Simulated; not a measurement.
# Pt2YP2, r2SCAN: a self-consistent calculation at fixed positions

Program: an electronic-structure code (development build), plane waves with its own PAW datasets. The cell is a known structure type with other elements put in, then strained and with its atoms displaced. It was generated, and needn't be a real material.

## Input

Lengths are in Å, energies in eV and positions fractional. Keys for the starting density, mixing and convergence are left out.

```yaml
crystal:
  lattice:
    - [-0.075609, 3.917075, 0.05476]
    - [4.058518, -0.075609, -0.079956]
    - [2.087375, 1.85504, -4.844347]
  atoms:
    - { symbol: Pt, position: [0.691092, 0.273483, 0.496015] }
    - { symbol: Pt, position: [0.325994, 0.678511, 0.501494] }
    - { symbol: "Y", position: [0.986371, 0.059648, 0.968914] }
    - { symbol: P, position: [0.344359, 0.351313, 0.244601] }
    - { symbol: P, position: [0.60824, 0.647153, 0.775768] }
kpoints:
  mp_grid: { grid: [5, 5, 4], shift: [0.5, 0.5, 0.5] }
magnetization:
  spin_polarized: false
scf:
  occupations: { method: gaussian, width: 0.0331 }
  lower_state_search: "off"
hamiltonian:
  pseudopotentials: { kind: paw }
  xc: r2scan
basis:
  ecutwfc: 500
```

## Result

- Free energy: -30452.8982 eV per cell, -6090.5796 eV per atom (its zero depends on the PAW datasets)
- Energy extrapolated to zero smearing: -30452.8979 eV per cell
- Valence electrons: 57
- k-points at the start of the run: 50
- Spin: not polarised

Electrons near each atom are the smooth valence density's integral over a sphere (radii in Å: Pt 1.40, Y 1.40, P 1.39). The spheres may overlap, only waves up to 11 Å⁻¹ are summed, and the values aren't ionic charges.

| Atom | Electrons |
|---|---|
| Pt 1 | 17.90 |
| Pt 2 | 17.96 |
| Y 3 | 9.00 |
| P 4 | 5.48 |
| P 5 | 5.50 |

Long-wave Fourier components of the smooth valence density, as its integral over the cell times exp(-iG·r), in electrons:

| h k l | d, Å | Re | Im |
|---|---|---|---|
| 0 0 1 | 4.828 | -20.9 | 1.29 |
| 0 1 1 | 3.791 | 9.15 | 0.19 |
| 0 1 0 | 3.687 | -4.49 | -3.55 |
| 1 0 0 | 3.661 | -7.43 | 0.63 |
| 1 0 1 | 3.594 | 12.9 | 0.94 |
| 1 -1 0 | 2.869 | -7.75 | 5.90 |
| 1 1 1 | 2.765 | -12.4 | -2.32 |
| 0 1 2 | 2.570 | 0.48 | -0.81 |
| 1 -1 -1 | 2.519 | 17.9 | -1.74 |
| 1 0 -1 | 2.519 | 12.7 | -0.59 |
| 0 1 -1 | 2.474 | 10.3 | -1.26 |
| 1 0 2 | 2.454 | -3.31 | 2.16 |
| 1 -1 1 | 2.417 | 15.5 | -0.12 |
| 0 0 2 | 2.414 | 18.7 | 2.00 |

This state isn't known to be the ground state.
